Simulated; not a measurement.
# Zr2I6, PBE: a self-consistent calculation at fixed positions

Program: an electronic-structure code (development build), plane waves with its own PAW datasets. The cell matches entry 5910008 of the Crystallography Open Database, at 1.040 times its volume per atom.

## Input

Lengths are in Å, energies in eV and positions fractional. Keys for the starting density, mixing and convergence are left out.

```yaml
crystal:
  lattice:
    - [3.672298, 6.360602, 0.0]
    - [-3.672298, 6.360602, 0.0]
    - [0.0, 0.0, 6.726636]
  atoms:
    - { symbol: Zr, position: [0.0, 0.0, 0.0] }
    - { symbol: Zr, position: [0.0, 0.0, 0.5] }
    - { symbol: I, position: [0.325, 0.675, 0.25] }
    - { symbol: I, position: [0.325, 0.0, 0.75] }
    - { symbol: I, position: [0.0, 0.325, 0.25] }
    - { symbol: I, position: [0.675, 0.325, 0.75] }
    - { symbol: I, position: [0.675, 0.0, 0.25] }
    - { symbol: I, position: [0.0, 0.675, 0.75] }
kpoints:
  mp_grid: { grid: [3, 3, 3], shift: [0.0, 0.0, 0.5] }
magnetization:
  spin_polarized: false
scf:
  occupations: { method: fermi_dirac }
  lower_state_search: "off"
hamiltonian:
  pseudopotentials: { kind: paw }
  xc: pbe
basis:
  ecutwfc: 420
```

## Result

- Free energy: -53452.8194 eV per cell, -6681.6024 eV per atom (its zero depends on the PAW datasets)
- Energy extrapolated to zero smearing: -53452.7194 eV per cell
- Valence electrons: 126
- k-points at the start of the run: 6
- Spin: not polarised

Electrons near each atom are the smooth valence density's integral over a sphere (radii in Å: Zr 1.40, I 1.40). The spheres may overlap, only waves up to 11 Å⁻¹ are summed, and the values aren't ionic charges.

| Atom | Electrons |
|---|---|
| Zr 1 | 9.93 |
| Zr 2 | 9.93 |
| I 3 | 15.12 |
| I 4 | 15.12 |
| I 5 | 15.12 |
| I 6 | 15.12 |
| I 7 | 15.12 |
| I 8 | 15.12 |

Long-wave Fourier components of the smooth valence density, as its integral over the cell times exp(-iG·r), in electrons:

| h k l | d, Å | Re | Im |
|---|---|---|---|
| 0 1 0 | 6.361 | 22.5 | 0.00 |
| 1 1 0 | 6.361 | 22.5 | 0.00 |
| 1 0 0 | 6.361 | 22.5 | 0.00 |
| 1 2 0 | 3.672 | -20.8 | 0.00 |
| 1 -1 0 | 3.672 | -20.8 | 0.00 |
| 2 1 0 | 3.672 | -20.8 | 0.00 |
| 0 0 2 | 3.363 | -53.5 | 0.00 |
| 1 2 1 | 3.223 | 55.5 | 0.00 |
| 1 2 -1 | 3.223 | -55.5 | 0.00 |
| 1 -1 1 | 3.223 | 55.5 | 0.00 |
| 1 -1 -1 | 3.223 | -55.5 | 0.00 |
| 2 1 1 | 3.223 | -55.5 | 0.00 |
| 2 1 -1 | 3.223 | 55.5 | 0.00 |
| 0 2 0 | 3.180 | 8.59 | 0.00 |

This state isn't known to be the ground state.
